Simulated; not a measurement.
# Ga2Ge2Li2, r2SCANh: a self-consistent calculation at fixed positions

Program: an electronic-structure code (development build), plane waves with its own PAW datasets. The cell is strained, with displaced atoms. It was generated, and needn't be a real material.

## Input

Lengths are in Å, energies in eV and positions fractional. Keys for the starting density, mixing and convergence are left out.

```yaml
crystal:
  lattice:
    - [4.246204, -0.005514, -0.00502]
    - [-2.127877, 3.684272, 0.000422]
    - [-0.008156, -0.003917, 6.898366]
  atoms:
    - { symbol: Ga, position: [0.322736, 0.609603, 0.064341] }
    - { symbol: Ga, position: [0.698539, 0.339827, 0.560313] }
    - { symbol: Ge, position: [0.419389, 0.754349, 0.436088] }
    - { symbol: Ge, position: [0.697041, 0.348985, 0.91941] }
    - { symbol: Li, position: [0.957928, 0.994618, 0.283933] }
    - { symbol: Li, position: [0.983836, 0.009898, 0.727935] }
kpoints:
  mp_grid: { grid: [3, 3, 2], shift: [0, 0, 0] }
magnetization:
  spin_polarized: false
scf:
  occupations: { method: gaussian, width: 0.0141 }
hamiltonian:
  pseudopotentials: { kind: paw }
  xc: r2scanh
basis:
  ecutwfc: 500
```

## Result

The hybrid ran on the mesh above. Its free energy and density were then corrected to a 5×5×3 mesh, by adding the change that an r2SCAN run showed between the two meshes.

- Free energy: -16595.8019 eV per cell, -2765.9670 eV per atom (its zero depends on the PAW datasets)
- Valence electrons: 60
- k-points at the start of the run: 10
- Spin: not polarised

Electrons near each atom are the smooth valence density's integral over a sphere (radii in Å: Ga 1.40, Ge 1.40, Li 1.40). The spheres may overlap, only waves up to 11 Å⁻¹ are summed, and the values aren't ionic charges.

| Atom | Electrons |
|---|---|
| Ga 1 | 12.02 |
| Ga 2 | 12.21 |
| Ge 3 | 13.12 |
| Ge 4 | 13.04 |
| Li 5 | 2.79 |
| Li 6 | 2.65 |

Long-wave Fourier components of the smooth valence density, as the integral over the cell of the density times exp(-iG·r), in electrons:

| h k l | d, Å | Re | Im |
|---|---|---|---|
| 0 0 1 | 6.898 | -1.60 | 0.98 |
| 1 -1 0 | 3.683 | -16.4 | 3.30 |
| 0 1 0 | 3.682 | -15.1 | -0.08 |
| 1 0 0 | 3.674 | -16.6 | 6.28 |
| 0 0 2 | 3.449 | 23.0 | 2.97 |
| 1 -1 -1 | 3.251 | -11.4 | 2.02 |
| 0 1 -1 | 3.249 | -21.6 | -1.64 |
| 1 -1 1 | 3.247 | 16.4 | -2.28 |
| 1 0 -1 | 3.246 | 16.5 | -5.90 |
| 0 1 1 | 3.246 | 5.40 | -5.56 |
| 1 0 1 | 3.239 | -9.36 | -0.89 |
| 1 -1 -2 | 2.519 | -15.6 | 3.96 |
| 0 1 -2 | 2.518 | -11.7 | -2.88 |
| 1 0 -2 | 2.518 | -10.1 | 4.63 |

This state isn't known to be the ground state.
